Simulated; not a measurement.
# Bi4Fe4O12, PBE +U: a self-consistent calculation at fixed positions

Program: an electronic-structure code (development build), plane waves with its own PAW datasets. The cell matches entry 2102909 of the Crystallography Open Database, at 0.998 times its volume per atom.

## Input

Lengths are in Å, energies in eV and positions fractional. Keys for the starting density, mixing and convergence are left out.

```yaml
crystal:
  lattice:
    - [0.0, 3.2190367, 9.24075629]
    - [-2.7877617, -1.60950836, 9.24075629]
    - [2.7877617, -1.60950836, 9.24075629]
  atoms:
    - { symbol: Bi, position: [0.0, 0.0, 0.0] }
    - { symbol: Bi, position: [0.5, 0.5, 0.5] }
    - { symbol: Bi, position: [0.25, 0.25, 0.25] }
    - { symbol: Bi, position: [0.75, 0.75, 0.75] }
    - { symbol: Fe, position: [0.110105, 0.110105, 0.110105] }
    - { symbol: Fe, position: [0.610105, 0.610105, 0.610105] }
    - { symbol: Fe, position: [0.360105, 0.360105, 0.360105] }
    - { symbol: Fe, position: [0.860105, 0.860105, 0.860105] }
    - { symbol: O, position: [0.494015, 0.029015, 0.904715] }
    - { symbol: O, position: [0.994015, 0.529015, 0.404715] }
    - { symbol: O, position: [0.404715, 0.994015, 0.529015] }
    - { symbol: O, position: [0.904715, 0.494015, 0.029015] }
    - { symbol: O, position: [0.029015, 0.904715, 0.494015] }
    - { symbol: O, position: [0.529015, 0.404715, 0.994015] }
    - { symbol: O, position: [0.279015, 0.744015, 0.154715] }
    - { symbol: O, position: [0.779015, 0.244015, 0.654715] }
    - { symbol: O, position: [0.244015, 0.654715, 0.779015] }
    - { symbol: O, position: [0.744015, 0.154715, 0.279015] }
    - { symbol: O, position: [0.154715, 0.279015, 0.744015] }
    - { symbol: O, position: [0.654715, 0.779015, 0.244015] }
kpoints:
  mp_grid: { grid: [4, 4, 4], shift: [0.5, 0.5, 0.5] }
magnetization:
  spin_polarized: true
scf:
  occupations: { method: gaussian, width: 0.12 }
hamiltonian:
  pseudopotentials: { kind: paw }
  xc: pbe
  hubbard:
    projectors: all-electron-ortho-atomic
    sites: [{ species: Fe, l: d, u: 7.06, j: 0.64 }]
basis:
  ecutwfc: 420
```

## Result

- Free energy: -74301.8328 eV per cell, -3715.0916 eV per atom (its zero depends on the PAW datasets)
- Energy extrapolated to zero smearing: -74301.8328 eV per cell
- Valence electrons: 196
- k-points at the start of the run: 32 (the crystal's symmetry wasn't imposed)
- Spin: collinear
- Total spin moment of the cell: about 0.0 μB

Electrons near each atom are the smooth valence density's integral over a sphere (radii in Å: Bi 1.40, Fe 1.40, O 0.95). The spheres may overlap, only waves up to 11 Å⁻¹ are summed, and the values aren't ionic charges. The spin moments are the program's own, from other spheres that don't overlap.

| Atom | Electrons | Spin moment, μB |
|---|---|---|
| Bi 1 | 12.67 | 0.00 |
| Bi 2 | 12.67 | 0.00 |
| Bi 3 | 12.67 | 0.00 |
| Bi 4 | 12.67 | 0.00 |
| Fe 5 | 15.80 | 3.88 |
| Fe 6 | 15.80 | 3.88 |
| Fe 7 | 15.80 | -3.88 |
| Fe 8 | 15.80 | -3.88 |
| O 9 | 5.71 | 0.04 |
| O 10 | 5.71 | 0.04 |
| O 11 | 5.71 | 0.04 |
| O 12 | 5.71 | 0.04 |
| O 13 | 5.71 | 0.04 |
| O 14 | 5.71 | 0.04 |
| O 15 | 5.71 | -0.04 |
| O 16 | 5.71 | -0.04 |
| O 17 | 5.71 | -0.04 |
| O 18 | 5.71 | -0.04 |
| O 19 | 5.71 | -0.04 |
| O 20 | 5.71 | -0.04 |

Long-wave Fourier components of the smooth valence density, as its integral over the cell times exp(-iG·r), in electrons:

| h k l | d, Å | Re | Im |
|---|---|---|---|
| 2 1 1 | 3.962 | -19.3 | -32.1 |
| 1 1 2 | 3.962 | -19.3 | -32.1 |
| 1 2 1 | 3.962 | -19.3 | -32.1 |
| 3 2 3 | 2.815 | 52.0 | 17.0 |
| 3 3 2 | 2.815 | 52.0 | 17.0 |
| 2 3 3 | 2.815 | 52.0 | 17.0 |
| 1 0 -1 | 2.788 | 52.5 | 0.00 |
| 1 -1 0 | 2.788 | 52.5 | 0.00 |
| 0 1 -1 | 2.788 | 52.5 | 0.00 |
| 3 1 2 | 2.387 | 17.3 | -13.4 |
| 3 2 1 | 2.387 | -17.3 | 13.4 |
| 2 1 3 | 2.387 | -17.3 | 13.4 |
| 2 3 1 | 2.387 | 17.3 | -13.4 |
| 1 2 3 | 2.387 | 17.3 | -13.4 |

This state isn't known to be the ground state.
